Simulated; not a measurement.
# YRh2Si2, r2SCANh: a self-consistent calculation at fixed positions

Program: an electronic-structure code (development build), plane waves with its own PAW datasets. The cell is a known structure type with other elements put in, then strained and with its atoms displaced. It was generated, and needn't be a real material.

## Input

Lengths are in Å, energies in eV and positions fractional. Keys for the starting density, mixing and convergence are left out.

```yaml
crystal:
  lattice:
    - [-0.129595, 4.101504, -0.049799]
    - [4.034952, -0.129595, 0.028255]
    - [1.920256, 2.043098, -4.754061]
  atoms:
    - { symbol: "Y", position: [0.025986, 0.954804, 0.96508] }
    - { symbol: Rh, position: [0.769978, 0.254476, 0.460446], spin: 1.0 }
    - { symbol: Rh, position: [0.200189, 0.750091, 0.518021], spin: 1.0 }
    - { symbol: Si, position: [0.363372, 0.349113, 0.234376] }
    - { symbol: Si, position: [0.625685, 0.714343, 0.72462] }
kpoints:
  mp_grid: { grid: [3, 3, 2], shift: [0, 0, 0] }
magnetization:
  spin_polarized: true
scf:
  occupations: { method: fermi_dirac }
hamiltonian:
  pseudopotentials: { kind: paw }
  xc: r2scanh
basis:
  ecutwfc: 500
```

## Result

The hybrid ran on the mesh above. Its free energy and density were then corrected to a 5×5×4 mesh, by adding the change that an r2SCAN run showed between the two meshes.

- Free energy: -17971.1760 eV per cell, -3594.2352 eV per atom (its zero depends on the PAW datasets)
- Valence electrons: 53
- k-points at the start of the run: 10
- Spin: collinear, with every site's spin moment under 0.01 μB

Electrons near each atom are the smooth valence density's integral over a sphere (radii in Å: Y 1.40, Rh 1.40, Si 1.40). The spheres may overlap, only waves up to 11 Å⁻¹ are summed, and the values aren't ionic charges.

| Atom | Electrons |
|---|---|
| Y 1 | 8.98 |
| Rh 2 | 16.89 |
| Rh 3 | 16.83 |
| Si 4 | 4.03 |
| Si 5 | 4.53 |

Long-wave Fourier components of the smooth valence density, as its integral over the cell times exp(-iG·r), in electrons:

| h k l | d, Å | Re | Im |
|---|---|---|---|
| 0 0 1 | 4.742 | -20.0 | -0.15 |
| 1 0 1 | 3.792 | 3.08 | -0.22 |
| 1 0 0 | 3.727 | 9.52 | -0.62 |
| 0 1 0 | 3.725 | 4.52 | 2.16 |
| 0 1 1 | 3.691 | -1.70 | 3.16 |
| 1 -1 0 | 2.967 | -14.2 | -4.01 |
| 1 1 1 | 2.785 | -13.9 | -1.47 |
| 1 -1 1 | 2.546 | 21.8 | 2.09 |
| 1 0 2 | 2.531 | 2.30 | 0.79 |
| 0 1 -1 | 2.502 | 8.53 | -0.33 |
| 1 -1 -1 | 2.486 | 19.9 | -1.79 |
| 1 0 -1 | 2.474 | -2.40 | -1.78 |
| 0 1 2 | 2.472 | 9.51 | 3.41 |
| 1 1 2 | 2.409 | 20.2 | 5.70 |

This state isn't known to be the ground state.
